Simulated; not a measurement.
# YB2Ru3, a composed functional: a self-consistent calculation at fixed positions

Program: an electronic-structure code (development build), plane waves with its own PAW datasets. The cell is strained, with displaced atoms. It was generated, and needn't be a real material.

## Input

Lengths are in Å, energies in eV and positions fractional. Keys for the starting density, mixing and convergence are left out.

```yaml
crystal:
  lattice:
    - [5.499499, 0.034842, -0.088377]
    - [-2.719576, 4.768583, 0.012374]
    - [-0.048824, -0.020295, 3.033557]
  atoms:
    - { symbol: "Y", position: [0.988059, 0.949364, 0.038561] }
    - { symbol: B, position: [0.357037, 0.634016, 0.941233] }
    - { symbol: B, position: [0.686744, 0.340045, 0.9985] }
    - { symbol: Ru, position: [0.554698, 0.010908, 0.571473] }
    - { symbol: Ru, position: [0.480378, 0.488544, 0.449069] }
    - { symbol: Ru, position: [0.984827, 0.511107, 0.442745] }
kpoints:
  mp_grid: { grid: [2, 2, 4], shift: [0, 0, 0] }
magnetization:
  spin_polarized: false
scf:
  occupations: { method: fermi_dirac }
hamiltonian:
  pseudopotentials: { kind: paw }
  xc:
    exchange: pbe
    correlation: pbe
    exx: { coeff: 0.196, omega: 0.122 }
basis:
  ecutwfc: 420
```

## Result

The hybrid ran on the mesh above. Its free energy and density were then corrected to a 4×4×6 mesh, by adding the change that a PBE run showed between the two meshes.

- Free energy: -21804.4883 eV per cell, -3634.0814 eV per atom (its zero depends on the PAW datasets)
- Valence electrons: 65
- k-points at the start of the run: 12
- Spin: not polarised

Electrons near each atom are the smooth valence density's integral over a sphere (radii in Å: Y 1.40, B 1.15, Ru 1.40). The spheres may overlap, only waves up to 11 Å⁻¹ are summed, and the values aren't ionic charges.

| Atom | Electrons |
|---|---|
| Y 1 | 9.01 |
| B 2 | 3.26 |
| B 3 | 3.34 |
| Ru 4 | 15.49 |
| Ru 5 | 15.73 |
| Ru 6 | 15.62 |

Long-wave Fourier components of the smooth valence density, as the integral over the cell of the density times exp(-iG·r), in electrons:

| h k l | d, Å | Re | Im |
|---|---|---|---|
| 1 0 0 | 4.792 | -6.57 | 4.96 |
| 0 1 0 | 4.785 | -8.14 | 1.36 |
| 1 -1 0 | 4.742 | -6.34 | 0.52 |
| 0 0 1 | 3.032 | -19.3 | -3.03 |
| 1 1 0 | 2.774 | -1.81 | 6.78 |
| 2 -1 0 | 2.748 | -3.39 | -10.7 |
| 1 -2 0 | 2.745 | -3.02 | 0.81 |
| 1 0 -1 | 2.603 | 11.2 | 3.30 |
| 1 -1 -1 | 2.579 | 12.2 | 2.23 |
| 0 1 -1 | 2.576 | 10.6 | -6.23 |
| 0 1 1 | 2.546 | 11.1 | 9.41 |
| 1 -1 1 | 2.530 | 8.09 | -6.19 |
| 1 0 1 | 2.523 | 9.15 | -6.62 |
| 2 0 0 | 2.396 | 23.5 | -0.58 |

This state isn't known to be the ground state.
